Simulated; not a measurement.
# InSb, r2SCAN: a self-consistent calculation at fixed positions

Program: an electronic-structure code (development build), plane waves with its own PAW datasets. The cell matches entry 9008853 of the Crystallography Open Database, at 1.000 times its volume per atom.

## Input

Lengths are in Å, energies in eV and positions fractional. Keys for the starting density, mixing and convergence are left out.

```yaml
crystal:
  lattice:
    - [0.0, 3.23889426, 3.23889426]
    - [3.23889426, 0.0, 3.23889426]
    - [3.23889426, 3.23889426, 0.0]
  atoms:
    - { symbol: In, position: [0.0, 0.0, 0.0] }
    - { symbol: Sb, position: [0.25, 0.25, 0.25] }
kpoints:
  mp_grid: { grid: [5, 5, 5], shift: [0.0, 0.0, 0.0] }
magnetization:
  spin_polarized: false
scf:
  occupations: { method: fermi_dirac }
  lower_state_search: "off"
hamiltonian:
  pseudopotentials: { kind: paw }
  xc: r2scan
basis:
  ecutwfc: 500
```

## Result

- Free energy: -12111.3799 eV per cell, -6055.6900 eV per atom (its zero depends on the PAW datasets)
- Energy extrapolated to zero smearing: -12111.3783 eV per cell
- Valence electrons: 28
- k-points at the start of the run: 10
- Spin: not polarised

Electrons near each atom are the smooth valence density's integral over a sphere (radii in Å: In 1.40, Sb 1.40). The spheres may overlap, only waves up to 11 Å⁻¹ are summed, and the values aren't ionic charges.

| Atom | Electrons |
|---|---|
| In 1 | 11.49 |
| Sb 2 | 13.21 |

Long-wave Fourier components of the smooth valence density, as its integral over the cell times exp(-iG·r), in electrons:

| h k l | d, Å | Re | Im |
|---|---|---|---|
| 0 0 1 | 3.740 | 8.91 | -10.5 |
| 0 1 0 | 3.740 | 8.91 | -10.5 |
| 1 0 0 | 3.740 | 8.91 | -10.5 |
| 1 1 1 | 3.740 | 8.91 | 10.5 |
| 0 1 1 | 3.239 | -1.41 | 0.00 |
| 1 0 1 | 3.239 | -1.41 | 0.00 |
| 1 1 0 | 3.239 | -1.41 | 0.00 |
| 0 1 -1 | 2.290 | 12.5 | 0.00 |
| 1 0 -1 | 2.290 | 12.5 | 0.00 |
| 1 1 2 | 2.290 | 12.5 | 0.00 |
| 1 2 1 | 2.290 | 12.5 | 0.00 |
| 1 -1 0 | 2.290 | 12.5 | 0.00 |
| 2 1 1 | 2.290 | 12.5 | 0.00 |
| 0 1 2 | 1.953 | 4.54 | 5.61 |

This state isn't known to be the ground state.
